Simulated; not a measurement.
# RuF2, a composed functional: a self-consistent calculation at fixed positions

Program: an electronic-structure code (development build), plane waves with its own PAW datasets. The cell is a known structure type with other elements put in, at an estimated volume. It was generated, and needn't be a real material.

## Input

Lengths are in Å, energies in eV and positions fractional. Keys for the starting density, mixing and convergence are left out.

```yaml
crystal:
  lattice:
    - [1.44190293, 2.49744885, 0.0]
    - [-1.44190293, 2.49744885, 0.0]
    - [0.0, 0.0, 4.61328623]
  atoms:
    - { symbol: Ru, position: [0.0, 0.0, 0.0] }
    - { symbol: F, position: [0.33333, 0.33334, 0.239] }
    - { symbol: F, position: [0.66667, 0.66666, 0.761] }
kpoints:
  mp_grid: { grid: [7, 7, 4], shift: [0.0, 0.0, 0.5] }
magnetization:
  spin_polarized: false
scf:
  occupations: { method: fermi_dirac }
  lower_state_search: "off"
hamiltonian:
  pseudopotentials: { kind: paw }
  xc: { exchange: b88, correlation: pbe }
basis:
  ecutwfc: 420
```

## Result

- Free energy: -7510.7406 eV per cell, -2503.5802 eV per atom (its zero depends on the PAW datasets)
- Energy extrapolated to zero smearing: -7510.7375 eV per cell
- Valence electrons: 30
- k-points at the start of the run: 24
- Spin: not polarised

Electrons near each atom are the smooth valence density's integral over a sphere (radii in Å: Ru 1.40, F 0.96). The spheres may overlap, only waves up to 11 Å⁻¹ are summed, and the values aren't ionic charges.

| Atom | Electrons |
|---|---|
| Ru 1 | 15.87 |
| F 2 | 6.81 |
| F 3 | 6.81 |

Long-wave Fourier components of the smooth valence density, as its integral over the cell times exp(-iG·r), in electrons:

| h k l | d, Å | Re | Im |
|---|---|---|---|
| 0 0 1 | 4.613 | 13.5 | 0.00 |
| 1 0 0 | 2.497 | 3.22 | 0.00 |
| 0 1 0 | 2.497 | 3.22 | 0.00 |
| 1 1 0 | 2.497 | 3.22 | 0.00 |
| 0 0 2 | 2.307 | -1.58 | 0.00 |
| 1 0 1 | 2.196 | -0.96 | 0.00 |
| 1 0 -1 | 2.196 | 14.0 | 0.00 |
| 0 1 1 | 2.196 | -0.96 | 0.00 |
| 0 1 -1 | 2.196 | 14.0 | 0.00 |
| 1 1 1 | 2.196 | 14.0 | 0.00 |
| 1 1 -1 | 2.196 | -0.96 | 0.00 |
| 0 1 2 | 1.694 | 6.77 | 0.00 |
| 0 1 -2 | 1.694 | 8.07 | 0.00 |
| 1 0 2 | 1.694 | 6.77 | 0.00 |

This state isn't known to be the ground state.
